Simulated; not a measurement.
# Os3Tb3Ga9, r2SCAN: a self-consistent calculation at fixed positions

Program: an electronic-structure code (development build), plane waves with its own PAW datasets. The cell is strained, with displaced atoms. It was generated, and needn't be a real material.

## Input

Lengths are in Å, energies in eV and positions fractional. Keys for the starting density, mixing and convergence are left out.

```yaml
crystal:
  lattice:
    - [6.38876, 0.011083, 0.016191]
    - [0.011083, 6.408097, -0.016746]
    - [0.016191, -0.016746, 6.373112]
  atoms:
    - { symbol: Os, position: [0.014006, 0.476391, 0.520191] }
    - { symbol: Os, position: [0.524523, 0.974834, 0.464548] }
    - { symbol: Os, position: [0.514783, 0.512502, 0.999505] }
    - { symbol: Tb, position: [0.470698, 0.001533, 0.014747] }
    - { symbol: Tb, position: [0.045547, 0.514159, 0.020704] }
    - { symbol: Tb, position: [0.979974, 0.995821, 0.480056] }
    - { symbol: Ga, position: [0.028391, 0.000919, 0.965319] }
    - { symbol: Ga, position: [0.288356, 0.292752, 0.303256] }
    - { symbol: Ga, position: [0.747487, 0.243702, 0.269027] }
    - { symbol: Ga, position: [0.736792, 0.744526, 0.30337] }
    - { symbol: Ga, position: [0.318064, 0.739779, 0.288398] }
    - { symbol: Ga, position: [0.299447, 0.75035, 0.728608] }
    - { symbol: Ga, position: [0.717439, 0.704288, 0.743504] }
    - { symbol: Ga, position: [0.75096, 0.242855, 0.711429] }
    - { symbol: Ga, position: [0.260776, 0.288375, 0.721497] }
kpoints:
  mp_grid: { grid: [3, 3, 3], shift: [0.5, 0.5, 0.0] }
magnetization:
  spin_polarized: false
scf:
  occupations: { method: fermi_dirac, width: 0.013 }
  lower_state_search: standard
hamiltonian:
  pseudopotentials: { kind: paw }
  xc: r2scan
basis:
  ecutwfc: 500
```

## Result

- Free energy: -98162.4377 eV per cell, -6544.1625 eV per atom (its zero depends on the PAW datasets)
- Energy extrapolated to zero smearing: -98162.4350 eV per cell
- Valence electrons: 222
- k-points at the start of the run: 14
- Spin: not polarised

Electrons near each atom are the smooth valence density's integral over a sphere (radii in Å: Os 1.40, Tb 1.40, Ga 1.40). The spheres may overlap, only waves up to 11 Å⁻¹ are summed, and the values aren't ionic charges.

| Atom | Electrons |
|---|---|
| Os 1 | 14.92 |
| Os 2 | 15.23 |
| Os 3 | 14.83 |
| Tb 4 | 17.06 |
| Tb 5 | 16.95 |
| Tb 6 | 17.20 |
| Ga 7 | 12.02 |
| Ga 8 | 12.26 |
| Ga 9 | 12.25 |
| Ga 10 | 12.56 |
| Ga 11 | 12.52 |
| Ga 12 | 12.25 |
| Ga 13 | 12.25 |
| Ga 14 | 12.18 |
| Ga 15 | 12.30 |

Long-wave Fourier components of the smooth valence density, as its integral over the cell times exp(-iG·r), in electrons:

| h k l | d, Å | Re | Im |
|---|---|---|---|
| 0 1 0 | 6.408 | 5.09 | 3.22 |
| 1 0 0 | 6.389 | -1.74 | -3.84 |
| 0 0 1 | 6.373 | -4.47 | -3.46 |
| 1 1 0 | 4.532 | -13.7 | -3.79 |
| 0 1 -1 | 4.531 | -15.3 | 7.91 |
| 1 0 1 | 4.523 | -12.9 | -3.14 |
| 1 -1 0 | 4.516 | -13.5 | 17.3 |
| 0 1 1 | 4.507 | -13.8 | -2.33 |
| 1 0 -1 | 4.500 | -16.0 | -14.9 |
| 1 -1 1 | 3.698 | 2.78 | -6.79 |
| 1 1 -1 | 3.694 | -1.45 | -6.95 |
| 1 1 1 | 3.693 | 10.9 | 1.08 |
| 1 -1 -1 | 3.672 | -1.71 | -15.8 |
| 0 2 0 | 3.204 | 2.64 | 3.22 |

This state isn't known to be the ground state.
